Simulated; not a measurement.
# La2Fe2As2O2, a composed functional: a self-consistent calculation at fixed positions

Program: an electronic-structure code (development build), plane waves with its own PAW datasets. The cell matches entry 4107570 of the Crystallography Open Database, at 1.044 times its volume per atom.

## Input

Lengths are in Å, energies in eV and positions fractional. Keys for the starting density, mixing and convergence are left out.

```yaml
crystal:
  lattice:
    - [4.093752, 0.0, 0.0]
    - [0.0, 4.093752, 0.0]
    - [0.0, 0.0, 8.867447]
  atoms:
    - { symbol: La, position: [0.25, 0.25, 0.14154] }
    - { symbol: La, position: [0.75, 0.75, 0.85846] }
    - { symbol: Fe, position: [0.75, 0.25, 0.5] }
    - { symbol: Fe, position: [0.25, 0.75, 0.5] }
    - { symbol: As, position: [0.25, 0.25, 0.6512] }
    - { symbol: As, position: [0.75, 0.75, 0.3488] }
    - { symbol: O, position: [0.75, 0.25, 0.0] }
    - { symbol: O, position: [0.25, 0.75, 0.0] }
kpoints:
  mp_grid: { grid: [5, 5, 2], shift: [0.0, 0.0, 0.5] }
magnetization:
  spin_polarized: false
scf:
  occupations: { method: fermi_dirac }
  lower_state_search: "off"
hamiltonian:
  pseudopotentials: { kind: paw }
  xc:
    exchange: { pbe: { weight: 1.0, kappa: 1.081, mu: 0.1461 } }
    correlation: pbe
basis:
  ecutwfc: 420
```

## Result

- Free energy: -32035.5283 eV per cell, -4004.4410 eV per atom (its zero depends on the PAW datasets)
- Energy extrapolated to zero smearing: -32035.4491 eV per cell
- Valence electrons: 96
- k-points at the start of the run: 6
- Spin: not polarised

Electrons near each atom are the smooth valence density's integral over a sphere (radii in Å: La 1.40, Fe 1.40, As 1.40, O 0.95). The spheres may overlap, only waves up to 11 Å⁻¹ are summed, and the values aren't ionic charges.

| Atom | Electrons |
|---|---|
| La 1 | 8.25 |
| La 2 | 8.25 |
| Fe 3 | 15.67 |
| Fe 4 | 15.67 |
| As 5 | 14.22 |
| As 6 | 14.22 |
| O 7 | 5.67 |
| O 8 | 5.67 |

Long-wave Fourier components of the smooth valence density, as its integral over the cell times exp(-iG·r), in electrons:

| h k l | d, Å | Re | Im |
|---|---|---|---|
| 0 0 1 | 8.867 | -23.4 | 0.00 |
| 0 0 2 | 4.434 | 27.3 | 0.00 |
| 0 1 1 | 3.717 | 10.0 | 0.00 |
| 0 1 -1 | 3.717 | -10.0 | 0.00 |
| 1 0 1 | 3.717 | 10.0 | 0.00 |
| 1 0 -1 | 3.717 | -10.0 | 0.00 |
| 0 1 2 | 3.008 | -26.9 | 0.00 |
| 0 1 -2 | 3.008 | 26.9 | 0.00 |
| 1 0 2 | 3.008 | -26.9 | 0.00 |
| 1 0 -2 | 3.008 | 26.9 | 0.00 |
| 0 0 3 | 2.956 | -1.50 | 0.00 |
| 1 1 0 | 2.895 | 4.04 | 0.00 |
| 1 -1 0 | 2.895 | -4.04 | 0.00 |
| 1 1 1 | 2.752 | -6.49 | 0.00 |

This state isn't known to be the ground state.
